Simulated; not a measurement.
# Fe2N4C2, r2SCAN: a self-consistent calculation at fixed positions

Program: an electronic-structure code (development build), plane waves with its own PAW datasets. The cell is a slab in vacuum. It was generated, and needn't be a real material.

## Input

Lengths are in Å, energies in eV and positions fractional. Keys for the starting density, mixing and convergence are left out.

```yaml
crystal:
  lattice:
    - [10.201367, 0.0, 0.0]
    - [-0.608828, 3.2636, 0.0]
    - [0.0, 0.0, 15.006055]
  atoms:
    - { symbol: Fe, position: [0.428169, 0.396479, 0.151588] }
    - { symbol: Fe, position: [0.965877, 0.146593, 0.077313] }
    - { symbol: "N", position: [0.354675, 0.861436, 0.071661] }
    - { symbol: "N", position: [0.835187, 0.616332, 0.113946] }
    - { symbol: "N", position: [0.106636, 0.729396, 0.027331] }
    - { symbol: "N", position: [0.592571, 0.505525, 0.05271] }
    - { symbol: C, position: [0.2216, 0.784938, 0.053214] }
    - { symbol: C, position: [0.723912, 0.534708, 0.086564] }
kpoints:
  mp_grid: { grid: [2, 6, 1], shift: [0.5, 0.0, 0.0] }
magnetization:
  spin_polarized: false
scf:
  occupations: { method: fermi_dirac }
  lower_state_search: "off"
hamiltonian:
  pseudopotentials: { kind: paw }
  xc: r2scan
basis:
  ecutwfc: 500
```

## Result

- Free energy: -11002.6063 eV per cell, -1375.3258 eV per atom (its zero depends on the PAW datasets)
- Energy extrapolated to zero smearing: -11002.5074 eV per cell
- Valence electrons: 60
- k-points at the start of the run: 6
- Spin: not polarised

Electrons near each atom are the smooth valence density's integral over a sphere (radii in Å: Fe 1.40, N 1.02, C 1.06). The spheres may overlap, only waves up to 11 Å⁻¹ are summed, and the values aren't ionic charges.

| Atom | Electrons |
|---|---|
| Fe 1 | 15.07 |
| Fe 2 | 15.07 |
| N 3 | 4.97 |
| N 4 | 5.36 |
| N 5 | 5.26 |
| N 6 | 4.76 |
| C 7 | 4.83 |
| C 8 | 4.81 |

Long-wave Fourier components of the smooth valence density, as the integral over the cell of the density times exp(-iG·r), in electrons:

| h k l | d, Å | Re | Im |
|---|---|---|---|
| 0 0 1 | 15.006 | 47.8 | -31.1 |
| 1 0 0 | 10.028 | 0.39 | -3.39 |
| 1 0 1 | 8.338 | 2.54 | 2.50 |
| 1 0 -1 | 8.338 | 5.92 | -6.59 |
| 0 0 2 | 7.503 | 20.0 | -44.7 |
| 1 0 2 | 6.008 | 10.3 | 2.00 |
| 1 0 -2 | 6.008 | 11.9 | -1.50 |
| 2 0 0 | 5.014 | 14.8 | 14.3 |
| 0 0 3 | 5.002 | -5.40 | -37.3 |
| 2 0 1 | 4.756 | 23.8 | -1.01 |
| 2 0 -1 | 4.756 | -2.05 | 17.1 |
| 1 0 3 | 4.476 | 14.5 | -7.11 |
| 1 0 -3 | 4.476 | 10.4 | 7.90 |
| 2 0 2 | 4.169 | 18.2 | -17.4 |

This state isn't known to be the ground state. Spin polarisation was switched off, and a magnetic state may lie much lower.
